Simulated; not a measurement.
# Sn2B4O12Mg2Br6H6Y2, PBEsol: a self-consistent calculation at fixed positions

Program: an electronic-structure code (development build), plane waves with its own PAW datasets. The cell is a stack of two films. It was generated, and needn't be a real material.

## Input

Lengths are in Å, energies in eV and positions fractional. Keys for the starting density, mixing and convergence are left out.

```yaml
crystal:
  lattice:
    - [7.330986, 0.100912, -0.0396]
    - [-0.060656, -4.652742, 0.054116]
    - [-0.068804, -0.156428, 12.785667]
  atoms:
    - { symbol: Sn, position: [0.639554, 0.06701, 0.101909] }
    - { symbol: Sn, position: [0.200676, 0.563791, 0.3164] }
    - { symbol: B, position: [0.895161, 0.546005, 0.119283] }
    - { symbol: B, position: [0.504541, 0.030681, 0.327925] }
    - { symbol: B, position: [0.359559, 0.533888, 0.08891] }
    - { symbol: B, position: [0.928584, 0.060329, 0.288263] }
    - { symbol: O, position: [0.767314, 0.431536, 0.149913] }
    - { symbol: O, position: [0.351264, 0.944395, 0.352497] }
    - { symbol: O, position: [0.890601, 0.809484, 0.090214] }
    - { symbol: O, position: [0.446149, 0.309256, 0.300019] }
    - { symbol: O, position: [0.962468, 0.385299, 0.0586] }
    - { symbol: O, position: [0.554159, 0.859461, 0.248012] }
    - { symbol: O, position: [0.492915, 0.679641, 0.055136] }
    - { symbol: O, position: [0.092777, 0.15486, 0.24799] }
    - { symbol: O, position: [0.371047, 0.283792, 0.106549] }
    - { symbol: O, position: [0.960017, 0.827679, 0.320525] }
    - { symbol: O, position: [0.277859, 0.691861, 0.153431] }
    - { symbol: O, position: [0.882708, 0.238335, 0.359587] }
    - { symbol: Mg, position: [0.130295, 0.040266, 0.113829] }
    - { symbol: Mg, position: [0.724967, 0.545736, 0.302372] }
    - { symbol: Br, position: [0.580635, 0.226039, 0.915718] }
    - { symbol: Br, position: [0.966756, 0.719687, 0.587021] }
    - { symbol: Br, position: [0.621294, 0.214841, 0.635674] }
    - { symbol: Br, position: [0.356814, 0.691016, 0.483481] }
    - { symbol: Br, position: [0.997749, 0.225451, 0.792599] }
    - { symbol: Br, position: [0.324321, 0.713889, 0.749302] }
    - { symbol: H, position: [0.444462, 0.203489, 0.897772] }
    - { symbol: H, position: [0.900616, 0.709901, 0.505113] }
    - { symbol: H, position: [0.691837, 0.233518, 0.560264] }
    - { symbol: H, position: [0.519091, 0.735767, 0.490312] }
    - { symbol: H, position: [0.041347, 0.214454, 0.878301] }
    - { symbol: H, position: [0.219607, 0.698158, 0.819788] }
    - { symbol: "Y", position: [0.248824, 0.179104, 0.61488] }
    - { symbol: "Y", position: [0.738345, 0.714698, 0.77499] }
kpoints:
  mp_grid: { grid: [3, 4, 2], shift: [0.5, 0.5, 0.5] }
magnetization:
  spin_polarized: false
scf:
  occupations: { method: fermi_dirac, width: 0.0991 }
  lower_state_search: "off"
hamiltonian:
  pseudopotentials: { kind: paw }
  xc: pbesol
total_charge: -1
basis:
  ecutwfc: 420
```

## Result

- Free energy: -47131.2856 eV per cell, -1386.2143 eV per atom (its zero depends on the PAW datasets)
- Energy extrapolated to zero smearing: -47131.1073 eV per cell
- Valence electrons: 203
- k-points at the start of the run: 12
- Spin: not polarised

Electrons near each atom are the smooth valence density's integral over a sphere (radii in Å: Sn 1.40, B 1.15, O 0.95, Mg 1.40, Br 1.40, H 0.66, Y 1.40). The spheres may overlap, only waves up to 11 Å⁻¹ are summed, and the values aren't ionic charges.

| Atom | Electrons |
|---|---|
| Sn 1 | 12.45 |
| Sn 2 | 12.41 |
| B 3 | 8.05 |
| B 4 | 6.05 |
| B 5 | 7.45 |
| B 6 | 6.82 |
| O 7 | 6.23 |
| O 8 | 6.10 |
| O 9 | 5.96 |
| O 10 | 5.82 |
| O 11 | 6.04 |
| O 12 | 5.87 |
| O 13 | 5.98 |
| O 14 | 5.95 |
| O 15 | 6.08 |
| O 16 | 6.10 |
| O 17 | 5.99 |
| O 18 | 5.92 |
| Mg 19 | 9.94 |
| Mg 20 | 9.55 |
| Br 21 | 6.69 |
| Br 22 | 6.56 |
| Br 23 | 6.66 |
| Br 24 | 6.85 |
| Br 25 | 6.59 |
| Br 26 | 6.58 |
| H 27 | 1.20 |
| H 28 | 1.02 |
| H 29 | 1.10 |
| H 30 | 0.97 |
| H 31 | 1.04 |
| H 32 | 0.98 |
| Y 33 | 9.07 |
| Y 34 | 9.02 |

Long-wave Fourier components of the smooth valence density, as its integral over the cell times exp(-iG·r), in electrons:

| h k l | d, Å | Re | Im |
|---|---|---|---|
| 0 0 1 | 12.783 | 11.8 | -53.9 |
| 1 0 0 | 7.329 | -3.80 | -2.76 |
| 0 0 2 | 6.391 | -32.2 | -24.1 |
| 1 0 -1 | 6.386 | 1.20 | 15.4 |
| 1 0 1 | 6.330 | -8.94 | 12.6 |
| 1 0 -2 | 4.842 | -3.98 | -1.81 |
| 1 0 2 | 4.792 | -6.61 | 0.14 |
| 0 1 0 | 4.651 | 0.17 | -0.09 |
| 0 1 1 | 4.404 | 4.66 | -5.51 |
| 0 1 -1 | 4.337 | 1.59 | -8.43 |
| 0 0 3 | 4.261 | 15.2 | -19.0 |
| 1 -1 0 | 3.975 | -2.29 | -1.29 |
| 1 1 0 | 3.880 | -0.35 | -4.23 |
| 1 -1 -1 | 3.824 | 0.04 | -1.34 |

This state isn't known to be the ground state.
